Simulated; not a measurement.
# Mn4WRbSn2, a composed functional: a self-consistent calculation at fixed positions

Program: an electronic-structure code (development build), plane waves with its own PAW datasets. The cell is a crystal's, with a point defect. It was generated, and needn't be a real material.

## Input

Lengths are in Å, energies in eV and positions fractional. Keys for the starting density, mixing and convergence are left out.

```yaml
crystal:
  lattice:
    - [-3.314822, -0.00988, 3.489812]
    - [3.289126, 0.091713, 3.464116]
    - [0.101593, 6.999604, 0.081833]
  atoms:
    - { symbol: Mn, position: [0.004638, 0.514534, 0.256175] }
    - { symbol: Mn, position: [0.492284, 0.994624, 0.725428] }
    - { symbol: Mn, position: [0.018164, 0.506651, 0.74348] }
    - { symbol: Mn, position: [0.49512, 0.002187, 0.242623] }
    - { symbol: W, position: [0.985024, 0.986144, 0.002883] }
    - { symbol: Rb, position: [0.509986, 0.509346, 0.506163] }
    - { symbol: Sn, position: [0.011952, 0.976743, 0.478642] }
    - { symbol: Sn, position: [0.534557, 0.483828, 0.997308] }
kpoints:
  mp_grid: { grid: [4, 4, 3], shift: [0.5, 0.5, 0.5] }
magnetization:
  spin_polarized: false
scf:
  occupations: { method: fermi_dirac, width: 0.0906 }
  lower_state_search: "off"
hamiltonian:
  pseudopotentials: { kind: paw }
  xc: { exchange: r2scan, correlation: pbesol }
basis:
  ecutwfc: 500
```

## Result

- Free energy: -41406.0527 eV per cell, -5175.7566 eV per atom (its zero depends on the PAW datasets)
- Energy extrapolated to zero smearing: -41405.8101 eV per cell
- Valence electrons: 111
- k-points at the start of the run: 24
- Spin: not polarised

Electrons near each atom are the smooth valence density's integral over a sphere (radii in Å: Mn 1.40, W 1.40, Rb 1.40, Sn 1.40). The spheres may overlap, only waves up to 11 Å⁻¹ are summed, and the values aren't ionic charges.

| Atom | Electrons |
|---|---|
| Mn 1 | 14.17 |
| Mn 2 | 14.09 |
| Mn 3 | 14.11 |
| Mn 4 | 14.16 |
| W 5 | 11.88 |
| Rb 6 | 7.74 |
| Sn 7 | 12.29 |
| Sn 8 | 12.15 |

Long-wave Fourier components of the smooth valence density, as its integral over the cell times exp(-iG·r), in electrons:

| h k l | d, Å | Re | Im |
|---|---|---|---|
| 0 0 1 | 6.996 | 2.16 | -1.56 |
| 1 0 0 | 4.807 | 4.42 | 0.08 |
| 0 1 0 | 4.768 | 4.22 | 3.78 |
| 0 1 1 | 4.011 | -4.91 | -4.18 |
| 1 0 -1 | 3.972 | -5.50 | 5.40 |
| 1 0 1 | 3.951 | -3.29 | 1.77 |
| 0 1 -1 | 3.872 | -5.37 | -0.05 |
| 0 0 2 | 3.498 | -13.2 | -2.47 |
| 1 1 0 | 3.476 | -13.6 | 2.57 |
| 1 -1 0 | 3.301 | -14.3 | -5.26 |
| 1 1 1 | 3.143 | 5.62 | -0.38 |
| 1 1 -1 | 3.084 | 4.57 | 1.08 |
| 1 -1 -1 | 3.020 | 6.83 | 0.09 |
| 1 -1 1 | 2.951 | 2.88 | -1.46 |

This state isn't known to be the ground state.
